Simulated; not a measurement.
# I2Na5PbNi, revPBE0: a self-consistent calculation at fixed positions

Program: an electronic-structure code (development build), plane waves with its own PAW datasets. The cell is a crystal's, with a point defect. It was generated, and needn't be a real material.

## Input

Lengths are in Å, energies in eV and positions fractional. Keys for the starting density, mixing and convergence are left out.

```yaml
crystal:
  lattice:
    - [5.358516, -0.011302, 0.010854]
    - [-0.011302, 5.378741, 0.005431]
    - [0.019286, 0.00965, 9.570509]
  atoms:
    - { symbol: I, position: [0.004023, 0.988493, 0.210517] }
    - { symbol: I, position: [0.009182, 0.987785, 0.783687] }
    - { symbol: Na, position: [0.986671, 0.507457, 0.256484] }
    - { symbol: Na, position: [0.504245, 0.004622, 0.25211] }
    - { symbol: Na, position: [0.00071, 0.499459, 0.746366] }
    - { symbol: Na, position: [0.50756, 0.006659, 0.743027] }
    - { symbol: Pb, position: [0.505346, 0.495497, 0.507625] }
    - { symbol: Na, position: [0.004841, 0.001995, 0.498754] }
    - { symbol: Ni, position: [0.007552, 0.99954, 0.998195] }
kpoints:
  mp_grid: { grid: [2, 2, 1], shift: [0, 0, 0] }
magnetization:
  spin_polarized: false
scf:
  occupations: { method: fermi_dirac }
hamiltonian:
  pseudopotentials: { kind: paw }
  xc: revpbe0
basis:
  ecutwfc: 420
```

## Result

The hybrid ran on the mesh above. Its free energy and density were then corrected to a 4×4×2 mesh, by adding the change that a revPBE run showed between the two meshes.

- Free energy: -40238.4921 eV per cell, -4470.9436 eV per atom (its zero depends on the PAW datasets)
- Valence electrons: 111
- k-points at the start of the run: 4
- Spin: not polarised

Electrons near each atom are the smooth valence density's integral over a sphere (radii in Å: I 1.40, Na 1.40, Pb 1.40, Ni 1.38). The spheres may overlap, only waves up to 11 Å⁻¹ are summed, and the values aren't ionic charges.

| Atom | Electrons |
|---|---|
| I 1 | 15.67 |
| I 2 | 15.64 |
| Na 3 | 8.37 |
| Na 4 | 8.36 |
| Na 5 | 8.37 |
| Na 6 | 8.38 |
| Pb 7 | 11.98 |
| Na 8 | 8.35 |
| Ni 9 | 18.69 |

Long-wave Fourier components of the smooth valence density, as its integral over the cell times exp(-iG·r), in electrons:

| h k l | d, Å | Re | Im |
|---|---|---|---|
| 0 0 1 | 9.570 | 1.84 | 0.90 |
| 0 1 0 | 5.379 | 41.2 | 1.53 |
| 1 0 0 | 5.358 | 41.2 | -0.60 |
| 0 0 2 | 4.785 | -20.5 | -1.60 |
| 0 1 1 | 4.693 | 25.7 | 0.61 |
| 0 1 -1 | 4.685 | 24.8 | 1.22 |
| 1 0 1 | 4.684 | 26.1 | -1.44 |
| 1 0 -1 | 4.667 | 24.2 | -0.94 |
| 1 -1 0 | 3.804 | 26.8 | -5.12 |
| 1 1 0 | 3.788 | 26.9 | 0.56 |
| 0 1 2 | 3.579 | -7.58 | -1.82 |
| 1 0 2 | 3.576 | -7.41 | 0.35 |
| 0 1 -2 | 3.571 | -7.47 | -1.49 |
| 1 0 -2 | 3.562 | -7.65 | -2.03 |

This state isn't known to be the ground state.
